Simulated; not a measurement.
# Au4Sr4Sb4, PBE: a self-consistent calculation at fixed positions

Program: an electronic-structure code (development build), plane waves with its own PAW datasets. The cell is a slab in vacuum. It was generated, and needn't be a real material.

## Input

Lengths are in Å, energies in eV and positions fractional. Keys for the starting density, mixing and convergence are left out.

```yaml
crystal:
  lattice:
    - [4.567145, 0.0, 0.0]
    - [2.754201, 9.028559, 0.0]
    - [0.0, 0.0, 19.409096]
  atoms:
    - { symbol: Au, position: [0.294606, 0.12661, 0.137754] }
    - { symbol: Au, position: [0.708938, 0.302043, 0.326415] }
    - { symbol: Au, position: [0.109686, 0.548485, 0.048222] }
    - { symbol: Au, position: [0.489253, 0.714421, 0.232232] }
    - { symbol: Sr, position: [0.479633, 0.799426, 0.061572] }
    - { symbol: Sr, position: [0.867382, 0.976396, 0.247764] }
    - { symbol: Sr, position: [0.721219, 0.27982, 0.035385] }
    - { symbol: Sr, position: [0.129332, 0.454825, 0.217811] }
    - { symbol: Sb, position: [0.65172, 0.399598, 0.158211] }
    - { symbol: Sb, position: [0.064352, 0.584256, 0.337046] }
    - { symbol: Sb, position: [0.907365, 0.862316, 0.126204] }
    - { symbol: Sb, position: [0.338255, 0.045089, 0.308591] }
kpoints:
  mp_grid: { grid: [4, 2, 1], shift: [0.0, 0.5, 0.0] }
magnetization:
  spin_polarized: false
scf:
  occupations: { method: fermi_dirac }
  lower_state_search: "off"
hamiltonian:
  pseudopotentials: { kind: paw }
  xc: pbe
basis:
  ecutwfc: 420
```

## Result

- Free energy: -92705.1406 eV per cell, -7725.4284 eV per atom (its zero depends on the PAW datasets)
- Energy extrapolated to zero smearing: -92704.9757 eV per cell
- Valence electrons: 176
- k-points at the start of the run: 4
- Spin: not polarised

Electrons near each atom are the smooth valence density's integral over a sphere (radii in Å: Au 1.40, Sr 1.40, Sb 1.40). The spheres may overlap, only waves up to 11 Å⁻¹ are summed, and the values aren't ionic charges.

| Atom | Electrons |
|---|---|
| Au 1 | 17.72 |
| Au 2 | 17.62 |
| Au 3 | 17.77 |
| Au 4 | 17.71 |
| Sr 5 | 8.29 |
| Sr 6 | 8.48 |
| Sr 7 | 8.15 |
| Sr 8 | 8.50 |
| Sb 9 | 13.41 |
| Sb 10 | 12.98 |
| Sb 11 | 13.41 |
| Sb 12 | 13.16 |

Long-wave Fourier components of the smooth valence density, as its integral over the cell times exp(-iG·r), in electrons:

| h k l | d, Å | Re | Im |
|---|---|---|---|
| 0 0 1 | 19.409 | 49.4 | -130 |
| 0 0 2 | 9.704 | -41.7 | -36.7 |
| 0 1 0 | 9.029 | -14.0 | -2.76 |
| 0 1 1 | 8.186 | -7.84 | 10.4 |
| 0 1 -1 | 8.186 | -2.44 | 2.02 |
| 0 1 2 | 6.610 | -0.67 | -3.67 |
| 0 1 -2 | 6.610 | -17.4 | 6.11 |
| 0 0 3 | 6.470 | 13.9 | -8.12 |
| 0 1 3 | 5.259 | -20.7 | -1.22 |
| 0 1 -3 | 5.259 | -10.4 | -10.1 |
| 0 0 4 | 4.852 | -9.84 | -37.3 |
| 0 2 0 | 4.514 | 4.17 | -2.96 |
| 1 1 0 | 4.478 | -1.89 | 1.80 |
| 0 2 1 | 4.397 | -1.53 | 1.75 |

This state isn't known to be the ground state.
